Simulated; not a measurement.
# LaS2, PBE: a self-consistent calculation at fixed positions

Program: an electronic-structure code (development build), plane waves with its own PAW datasets. The cell is a crystal's, with a point defect. It was generated, and needn't be a real material.

## Input

Lengths are in Å, energies in eV and positions fractional. Keys for the starting density, mixing and convergence are left out.

```yaml
crystal:
  lattice:
    - [4.196531, -0.0934, -0.021389]
    - [-2.179152, 3.688253, 0.096064]
    - [-2.163283, 1.435934, 7.654471]
  atoms:
    - { symbol: La, position: [0.417821, 0.466316, 0.503421] }
    - { symbol: S, position: [0.226297, 0.735271, 0.737585] }
    - { symbol: S, position: [0.739539, 0.11099, 0.259514] }
kpoints:
  mp_grid: { grid: [5, 5, 3], shift: [0.0, 0.0, 0.0] }
magnetization:
  spin_polarized: false
scf:
  occupations: { method: fermi_dirac }
  lower_state_search: "off"
hamiltonian:
  pseudopotentials: { kind: paw }
  xc: pbe
basis:
  ecutwfc: 420
```

## Result

- Free energy: -8057.4004 eV per cell, -2685.8001 eV per atom (its zero depends on the PAW datasets)
- Energy extrapolated to zero smearing: -8057.3112 eV per cell
- Valence electrons: 23
- k-points at the start of the run: 38
- Spin: not polarised

Electrons near each atom are the smooth valence density's integral over a sphere (radii in Å: La 1.40, S 1.32). The spheres may overlap, only waves up to 11 Å⁻¹ are summed, and the values aren't ionic charges.

| Atom | Electrons |
|---|---|
| La 1 | 8.15 |
| S 2 | 5.11 |
| S 3 | 5.13 |

Long-wave Fourier components of the smooth valence density, as its integral over the cell times exp(-iG·r), in electrons:

| h k l | d, Å | Re | Im |
|---|---|---|---|
| 0 0 1 | 7.609 | -9.66 | 0.19 |
| 0 0 2 | 3.804 | -1.57 | -0.37 |
| 1 -1 -1 | 3.674 | -7.37 | -0.81 |
| 0 1 0 | 3.565 | -2.62 | 0.21 |
| 1 0 0 | 3.531 | -4.08 | -2.49 |
| 0 1 1 | 3.512 | -0.64 | -2.05 |
| 1 -1 0 | 3.491 | -0.72 | 3.71 |
| 1 0 -1 | 3.388 | -2.16 | 1.86 |
| 1 -1 -2 | 3.152 | 9.21 | -0.66 |
| 1 0 1 | 3.045 | 8.92 | 2.58 |
| 0 1 -1 | 3.004 | 7.98 | 3.03 |
| 0 1 2 | 2.910 | -4.67 | -1.11 |
| 1 -1 1 | 2.834 | -1.24 | -1.94 |
| 1 0 -2 | 2.789 | -2.34 | -1.86 |

This state isn't known to be the ground state.
